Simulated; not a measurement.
# Bi2Li2F8Cl, PBE: a self-consistent calculation at fixed positions

Program: an electronic-structure code (development build), plane waves with its own PAW datasets. The cell is a crystal's, with a point defect. It was generated, and needn't be a real material.

## Input

Lengths are in Å, energies in eV and positions fractional. Keys for the starting density, mixing and convergence are left out.

```yaml
crystal:
  lattice:
    - [0.046496, 5.504028, -0.003969]
    - [5.551992, 0.046496, -0.002908]
    - [2.802349, 2.7795, -5.830561]
  atoms:
    - { symbol: Bi, position: [0.001536, 0.011871, 0.992543] }
    - { symbol: Bi, position: [0.745812, 0.252547, 0.494255] }
    - { symbol: Li, position: [0.497041, 0.505419, 0.017824] }
    - { symbol: Li, position: [0.251187, 0.752151, 0.494793] }
    - { symbol: F, position: [0.320036, 0.405686, 0.650197] }
    - { symbol: F, position: [0.147193, 0.256416, 0.16796] }
    - { symbol: F, position: [0.018148, 0.947607, 0.657721] }
    - { symbol: F, position: [0.698784, 0.573363, 0.161724] }
    - { symbol: F, position: [0.42796, 0.857146, 0.837404] }
    - { symbol: F, position: [0.609115, 0.972675, 0.344754] }
    - { symbol: F, position: [0.73656, 0.31295, 0.841515] }
    - { symbol: F, position: [0.069072, 0.672595, 0.342634] }
    - { symbol: Cl, position: [0.440706, 0.042624, 0.035836] }
kpoints:
  mp_grid: { grid: [4, 4, 3], shift: [0.0, 0.0, 0.5] }
magnetization:
  spin_polarized: false
scf:
  occupations: { method: fermi_dirac }
  lower_state_search: "off"
hamiltonian:
  pseudopotentials: { kind: paw }
  xc: pbe
basis:
  ecutwfc: 420
```

## Result

- Free energy: -32751.2234 eV per cell, -2519.3249 eV per atom (its zero depends on the PAW datasets)
- Energy extrapolated to zero smearing: -32751.1436 eV per cell
- Valence electrons: 99
- k-points at the start of the run: 26
- Spin: not polarised

Electrons near each atom are the smooth valence density's integral over a sphere (radii in Å: Bi 1.40, Li 1.40, F 0.96, Cl 1.28). The spheres may overlap, only waves up to 11 Å⁻¹ are summed, and the values aren't ionic charges.

| Atom | Electrons |
|---|---|
| Bi 1 | 12.43 |
| Bi 2 | 12.35 |
| Li 3 | 3.30 |
| Li 4 | 3.50 |
| F 5 | 6.68 |
| F 6 | 6.70 |
| F 7 | 6.67 |
| F 8 | 6.68 |
| F 9 | 6.72 |
| F 10 | 6.67 |
| F 11 | 6.73 |
| F 12 | 6.66 |
| Cl 13 | 6.51 |

Long-wave Fourier components of the smooth valence density, as its integral over the cell times exp(-iG·r), in electrons:

| h k l | d, Å | Re | Im |
|---|---|---|---|
| 0 0 1 | 5.827 | 4.49 | -1.88 |
| 0 1 1 | 5.014 | 13.3 | 5.85 |
| 0 1 0 | 5.010 | 13.6 | -10.1 |
| 1 0 1 | 4.979 | 3.63 | -7.92 |
| 1 0 0 | 4.974 | 3.56 | 6.00 |
| 1 1 1 | 3.942 | -4.67 | -1.20 |
| 1 -1 0 | 3.876 | -3.57 | -1.58 |
| 1 1 2 | 3.268 | 15.4 | 2.91 |
| 1 1 0 | 3.262 | 14.8 | -1.97 |
| 1 -1 1 | 3.228 | 14.9 | -1.99 |
| 1 -1 -1 | 3.227 | 15.7 | -3.19 |
| 0 1 2 | 3.184 | 0.90 | -0.12 |
| 0 1 -1 | 3.181 | 2.66 | -3.35 |
| 1 0 2 | 3.176 | -6.90 | -0.58 |

This state isn't known to be the ground state.
